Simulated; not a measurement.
# SrSnHGa, PBE with spin-orbit coupling: a self-consistent calculation at fixed positions

Program: an electronic-structure code (development build), plane waves with its own PAW datasets. The cell matches entry 4124022 of the Crystallography Open Database, at 0.979 times its volume per atom.

## Input

Lengths are in Å, energies in eV and positions fractional. Keys for the starting density, mixing and convergence are left out.

```yaml
crystal:
  lattice:
    - [4.450795, 0.0, 0.0]
    - [-2.225398, 3.854506, 0.0]
    - [0.0, 0.0, 5.154023]
  atoms:
    - { symbol: Sr, position: [0.0, 0.0, 0.0] }
    - { symbol: Sn, position: [0.3333, 0.6667, 0.4521] }
    - { symbol: H, position: [0.6667, 0.3333, 0.9366] }
    - { symbol: Ga, position: [0.6667, 0.3333, 0.6006] }
kpoints:
  mp_grid: { grid: [5, 5, 4], shift: [0.0, 0.0, 0.5] }
magnetization:
  noncollinear: true
  spin_orbit: true
scf:
  occupations: { method: fermi_dirac }
hamiltonian:
  pseudopotentials: { kind: paw_fr }
  xc: pbe
basis:
  ecutwfc: 420
```

## Result

- Free energy: -13371.9386 eV per cell, -3342.9846 eV per atom (its zero depends on the PAW datasets)
- Energy extrapolated to zero smearing: -13371.9361 eV per cell
- Valence electrons: 38
- k-points at the start of the run: 30
- Spin: spinor wavefunctions, with every site's spin moment under 0.01 μB

Electrons near each atom are the smooth valence density's integral over a sphere (radii in Å: Sr 1.40, Sn 1.40, H 0.66, Ga 1.40). The spheres may overlap, only waves up to 11 Å⁻¹ are summed, and the values aren't ionic charges.

| Atom | Electrons |
|---|---|
| Sr 1 | 8.01 |
| Sn 2 | 12.38 |
| H 3 | 0.66 |
| Ga 4 | 12.17 |

Long-wave Fourier components of the smooth valence density, as its integral over the cell times exp(-iG·r), in electrons:

| h k l | d, Å | Re | Im |
|---|---|---|---|
| 0 0 1 | 5.154 | -11.9 | 3.62 |
| 1 0 0 | 3.854 | -4.60 | 1.00 |
| 0 1 0 | 3.854 | -4.60 | -1.00 |
| 1 -1 0 | 3.854 | -4.61 | -1.00 |
| 1 0 1 | 3.087 | 4.98 | -0.55 |
| 1 0 -1 | 3.087 | 19.3 | 2.64 |
| 0 1 1 | 3.087 | 19.3 | -2.64 |
| 0 1 -1 | 3.087 | 4.98 | 0.55 |
| 1 -1 1 | 3.087 | 19.3 | -2.64 |
| 1 -1 -1 | 3.087 | 4.99 | 0.55 |
| 0 0 2 | 2.577 | 12.5 | -3.52 |
| 1 1 0 | 2.225 | 16.9 | 0.00 |
| 2 -1 0 | 2.225 | 16.9 | 0.00 |
| 1 -2 0 | 2.225 | 16.9 | 0.00 |

This state isn't known to be the ground state.
